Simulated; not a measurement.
# Bi2CsBaS8B2, a composed functional: a self-consistent calculation at fixed positions

Program: an electronic-structure code (development build), plane waves with its own PAW datasets. The cell is a crystal's, with a point defect. It was generated, and needn't be a real material.

## Input

Lengths are in Å, energies in eV and positions fractional. Keys for the starting density, mixing and convergence are left out.

```yaml
crystal:
  lattice:
    - [-0.083711, 6.366111, 0.160081]
    - [7.477578, -3.283505, -0.264316]
    - [1.69063, -0.210164, -7.826401]
  atoms:
    - { symbol: Bi, position: [0.498486, 0.948753, 0.235574] }
    - { symbol: Bi, position: [0.554404, 0.112236, 0.729954] }
    - { symbol: Cs, position: [0.811921, 0.646274, 0.688542] }
    - { symbol: Ba, position: [0.157218, 0.340028, 0.303065] }
    - { symbol: S, position: [0.345825, 0.669665, 0.528098] }
    - { symbol: S, position: [0.649333, 0.310317, 0.457932] }
    - { symbol: S, position: [0.963998, 0.933868, 0.307598] }
    - { symbol: S, position: [0.02355, 0.072033, 0.654967] }
    - { symbol: S, position: [0.617509, 0.708389, 0.053629] }
    - { symbol: S, position: [0.887719, 0.273734, 0.931343] }
    - { symbol: S, position: [0.403586, 0.2952, 0.939164] }
    - { symbol: S, position: [0.085672, 0.719444, 0.072554] }
    - { symbol: B, position: [0.935844, 0.798726, 0.160629] }
    - { symbol: B, position: [0.081942, 0.182583, 0.864254] }
kpoints:
  mp_grid: { grid: [3, 3, 3], shift: [0.0, 0.5, 0.5] }
magnetization:
  spin_polarized: false
scf:
  occupations: { method: fermi_dirac, width: 0.0509 }
  lower_state_search: "off"
hamiltonian:
  pseudopotentials: { kind: paw }
  xc: { exchange: pbe, correlation: none }
basis:
  ecutwfc: 420
```

## Result

- Free energy: -43360.3272 eV per cell, -3097.1662 eV per atom (its zero depends on the PAW datasets)
- Energy extrapolated to zero smearing: -43360.3024 eV per cell
- Valence electrons: 103
- k-points at the start of the run: 14
- Spin: not polarised

Electrons near each atom are the smooth valence density's integral over a sphere (radii in Å: Bi 1.40, Cs 1.40, Ba 1.40, S 1.32, B 1.15). The spheres may overlap, only waves up to 11 Å⁻¹ are summed, and the values aren't ionic charges.

| Atom | Electrons |
|---|---|
| Bi 1 | 12.53 |
| Bi 2 | 12.75 |
| Cs 3 | 6.73 |
| Ba 4 | 7.32 |
| S 5 | 5.11 |
| S 6 | 5.36 |
| S 7 | 5.55 |
| S 8 | 5.32 |
| S 9 | 5.19 |
| S 10 | 5.47 |
| S 11 | 5.29 |
| S 12 | 5.61 |
| B 13 | 3.50 |
| B 14 | 2.82 |

Long-wave Fourier components of the smooth valence density, as its integral over the cell times exp(-iG·r), in electrons:

| h k l | d, Å | Re | Im |
|---|---|---|---|
| 0 0 1 | 7.775 | 1.32 | -1.94 |
| 0 1 0 | 7.229 | 15.8 | -5.54 |
| 0 1 1 | 6.048 | 13.7 | -0.85 |
| 1 -1 0 | 5.853 | -7.62 | -0.17 |
| 1 0 0 | 5.789 | -8.91 | 5.21 |
| 1 -1 -1 | 5.026 | -9.09 | -0.84 |
| 0 1 -1 | 4.766 | -13.1 | 4.05 |
| 1 0 1 | 4.758 | -7.59 | -1.26 |
| 1 0 -1 | 4.536 | 10.4 | 1.64 |
| 1 -1 1 | 4.391 | 11.3 | -0.36 |
| 0 0 2 | 3.888 | -14.5 | -4.41 |
| 1 -2 0 | 3.869 | -11.7 | -3.43 |
| 0 1 2 | 3.818 | -3.75 | -1.21 |
| 1 1 0 | 3.813 | -9.98 | 5.26 |

This state isn't known to be the ground state.
